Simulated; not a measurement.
# Y2As4Ag2, RPBE: a self-consistent calculation at fixed positions

Program: an electronic-structure code (development build), plane waves with its own PAW datasets. The cell is a known structure type with other elements put in, at an estimated volume, with no exact symmetry. It was generated, and needn't be a real material.

## Input

Lengths are in Å, energies in eV and positions fractional. Keys for the starting density, mixing and convergence are left out.

```yaml
crystal:
  lattice:
    - [3.92998634, 0.00359771, -0.00133978]
    - [0.00359771, 3.93125119, -0.00344685]
    - [-0.00340389, -0.008761, 10.00379151]
  atoms:
    - { symbol: "Y", position: [0.242652, 0.301224, 0.244729] }
    - { symbol: "Y", position: [0.802644, 0.682582, 0.776608] }
    - { symbol: As, position: [0.846926, 0.249861, 0.994218] }
    - { symbol: As, position: [0.254664, 0.736996, 0.013333] }
    - { symbol: As, position: [0.801962, 0.763885, 0.339485] }
    - { symbol: As, position: [0.200233, 0.26115, 0.65713] }
    - { symbol: Ag, position: [0.696095, 0.256277, 0.505174] }
    - { symbol: Ag, position: [0.210165, 0.734485, 0.520728] }
kpoints:
  mp_grid: { grid: [5, 5, 2], shift: [0.0, 0.0, 0.5] }
magnetization:
  spin_polarized: false
scf:
  occupations: { method: fermi_dirac }
hamiltonian:
  pseudopotentials: { kind: paw }
  xc: rpbe
basis:
  ecutwfc: 420
```

## Result

- Free energy: -42358.9445 eV per cell, -5294.8681 eV per atom (its zero depends on the PAW datasets)
- Energy extrapolated to zero smearing: -42358.9181 eV per cell
- Valence electrons: 120
- k-points at the start of the run: 25
- Spin: not polarised

Electrons near each atom are the smooth valence density's integral over a sphere (radii in Å: Y 1.40, As 1.40, Ag 1.40). The spheres may overlap, only waves up to 11 Å⁻¹ are summed, and the values aren't ionic charges.

| Atom | Electrons |
|---|---|
| Y 1 | 8.95 |
| Y 2 | 9.01 |
| As 3 | 14.13 |
| As 4 | 14.10 |
| As 5 | 14.40 |
| As 6 | 14.66 |
| Ag 7 | 18.47 |
| Ag 8 | 18.58 |

Long-wave Fourier components of the smooth valence density, as its integral over the cell times exp(-iG·r), in electrons:

| h k l | d, Å | Re | Im |
|---|---|---|---|
| 0 0 1 | 10.004 | -21.2 | 1.97 |
| 0 0 2 | 5.002 | 30.7 | -4.51 |
| 0 1 0 | 3.931 | -7.82 | -0.35 |
| 1 0 0 | 3.930 | 15.0 | -2.86 |
| 0 1 -1 | 3.661 | -6.76 | 3.30 |
| 1 0 -1 | 3.659 | -1.98 | -2.90 |
| 1 0 1 | 3.657 | 9.67 | 1.47 |
| 0 1 1 | 3.657 | 7.63 | -1.14 |
| 0 0 3 | 3.335 | 12.9 | 6.40 |
| 0 1 -2 | 3.094 | 16.9 | -1.89 |
| 1 0 -2 | 3.091 | 24.2 | -1.94 |
| 1 0 2 | 3.089 | -24.8 | -0.90 |
| 0 1 2 | 3.088 | -14.5 | 0.81 |
| 1 1 0 | 2.782 | 12.6 | 5.02 |

This state isn't known to be the ground state.
